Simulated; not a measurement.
# Au8Os4, r2SCAN: a self-consistent calculation at fixed positions

Program: an electronic-structure code (development build), plane waves with its own PAW datasets. The cell is a known structure type with other elements put in, then strained and with its atoms displaced. It was generated, and needn't be a real material.

## Input

Lengths are in Å, energies in eV and positions fractional. Keys for the starting density, mixing and convergence are left out.

```yaml
crystal:
  lattice:
    - [5.354347, -0.056084, 0.054553]
    - [-2.725743, 4.381295, -0.10182]
    - [0.08876, -0.140048, 8.491918]
  atoms:
    - { symbol: Au, position: [0.852043, 0.676014, 0.255624] }
    - { symbol: Au, position: [0.182373, 0.838441, 0.741304] }
    - { symbol: Au, position: [0.327849, 0.158833, 0.252496] }
    - { symbol: Au, position: [0.181855, 0.345093, 0.75103] }
    - { symbol: Au, position: [0.829283, 0.179434, 0.252211] }
    - { symbol: Au, position: [0.663729, 0.831554, 0.752384] }
    - { symbol: Au, position: [0.998222, 0.994336, 0.997047] }
    - { symbol: Au, position: [0.99883, 0.99414, 0.494481] }
    - { symbol: Os, position: [0.349937, 0.682723, 0.056208] }
    - { symbol: Os, position: [0.66336, 0.333591, 0.562423] }
    - { symbol: Os, position: [0.348299, 0.679224, 0.437745] }
    - { symbol: Os, position: [0.683021, 0.343218, 0.931284] }
kpoints:
  mp_grid: { grid: [4, 4, 2], shift: [0.0, 0.5, 0.0] }
magnetization:
  spin_polarized: false
scf:
  occupations: { method: fermi_dirac }
  lower_state_search: "off"
hamiltonian:
  pseudopotentials: { kind: paw }
  xc: r2scan
basis:
  ecutwfc: 500
```

## Result

- Free energy: -150882.6649 eV per cell, -12573.5554 eV per atom (its zero depends on the PAW datasets)
- Energy extrapolated to zero smearing: -150882.4066 eV per cell
- Valence electrons: 216
- k-points at the start of the run: 16
- Spin: not polarised

Electrons near each atom are the smooth valence density's integral over a sphere (radii in Å: Au 1.40, Os 1.40). The spheres may overlap, only waves up to 11 Å⁻¹ are summed, and the values aren't ionic charges.

| Atom | Electrons |
|---|---|
| Au 1 | 18.40 |
| Au 2 | 18.21 |
| Au 3 | 18.28 |
| Au 4 | 18.31 |
| Au 5 | 18.19 |
| Au 6 | 18.28 |
| Au 7 | 18.19 |
| Au 8 | 18.30 |
| Os 9 | 14.38 |
| Os 10 | 14.40 |
| Os 11 | 14.40 |
| Os 12 | 14.38 |

Long-wave Fourier components of the smooth valence density, as its integral over the cell times exp(-iG·r), in electrons:

| h k l | d, Å | Re | Im |
|---|---|---|---|
| 0 0 1 | 8.487 | -1.76 | 0.79 |
| 1 -1 0 | 4.603 | 18.0 | -1.57 |
| 1 0 0 | 4.517 | 18.5 | -0.49 |
| 0 1 0 | 4.351 | 21.6 | 3.14 |
| 0 0 2 | 4.244 | -25.3 | 3.81 |
| 1 -1 1 | 4.106 | -11.8 | 2.85 |
| 1 -1 -1 | 3.988 | 11.1 | 1.27 |
| 1 0 -1 | 3.988 | -9.89 | 4.66 |
| 1 0 1 | 3.987 | 10.6 | -2.95 |
| 0 1 -1 | 3.925 | 8.88 | 2.61 |
| 0 1 1 | 3.820 | -10.0 | -2.42 |
| 1 -1 2 | 3.175 | 0.17 | 2.96 |
| 1 0 -2 | 3.093 | 1.54 | 0.85 |
| 1 0 2 | 3.092 | -3.26 | 3.62 |

This state isn't known to be the ground state.
